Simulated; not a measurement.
# Se2Na4, PBE: a self-consistent calculation at fixed positions

Program: an electronic-structure code (development build), plane waves with its own PAW datasets. The cell is strained, with displaced atoms. It was generated, and needn't be a real material.

## Input

Lengths are in Å, energies in eV and positions fractional. Keys for the starting density, mixing and convergence are left out.

```yaml
crystal:
  lattice:
    - [-3.370489, 6.423064, 3.508065]
    - [3.41114, 0.10075, 3.347217]
    - [3.531346, 3.301689, -0.019457]
  atoms:
    - { symbol: Se, position: [0.004472, 0.051459, 0.981422] }
    - { symbol: Se, position: [0.485742, 0.497884, 0.015805] }
    - { symbol: Na, position: [0.117588, 0.393813, 0.216489] }
    - { symbol: Na, position: [0.617301, 0.843426, 0.263939] }
    - { symbol: Na, position: [0.357265, 0.139575, 0.779247] }
    - { symbol: Na, position: [0.873845, 0.623935, 0.742984] }
kpoints:
  mp_grid: { grid: [3, 5, 5], shift: [0.5, 0.5, 0.5] }
magnetization:
  spin_polarized: false
scf:
  occupations: { method: fermi_dirac }
  lower_state_search: "off"
hamiltonian:
  pseudopotentials: { kind: paw }
  xc: pbe
basis:
  ecutwfc: 420
```

## Result

- Free energy: -16889.9589 eV per cell, -2814.9931 eV per atom (its zero depends on the PAW datasets)
- Energy extrapolated to zero smearing: -16889.9589 eV per cell
- Valence electrons: 68
- k-points at the start of the run: 38
- Spin: not polarised

Electrons near each atom are the smooth valence density's integral over a sphere (radii in Å: Se 1.40, Na 1.40). The spheres may overlap, only waves up to 11 Å⁻¹ are summed, and the values aren't ionic charges.

| Atom | Electrons |
|---|---|
| Se 1 | 15.09 |
| Se 2 | 15.06 |
| Na 3 | 8.34 |
| Na 4 | 8.28 |
| Na 5 | 8.33 |
| Na 6 | 8.33 |

Long-wave Fourier components of the smooth valence density, as its integral over the cell times exp(-iG·r), in electrons:

| h k l | d, Å | Re | Im |
|---|---|---|---|
| 1 0 0 | 7.766 | 0.68 | -2.39 |
| 0 1 1 | 4.160 | 1.35 | -3.35 |
| 0 1 0 | 4.013 | -2.88 | -3.21 |
| 1 0 1 | 3.968 | 1.00 | -0.73 |
| 0 0 1 | 3.944 | 27.4 | 0.28 |
| 1 1 1 | 3.921 | 22.3 | -3.00 |
| 2 0 0 | 3.883 | 24.9 | 1.43 |
| 1 -1 0 | 3.763 | 25.8 | 4.59 |
| 1 -1 -1 | 3.458 | -3.95 | 2.64 |
| 1 1 0 | 3.396 | -4.78 | -4.30 |
| 2 0 1 | 3.229 | -4.22 | -1.18 |
| 1 0 -1 | 3.191 | 0.14 | -7.01 |
| 2 1 1 | 3.079 | 0.37 | -3.45 |
| 2 -1 0 | 2.984 | -2.97 | 0.82 |

This state isn't known to be the ground state.
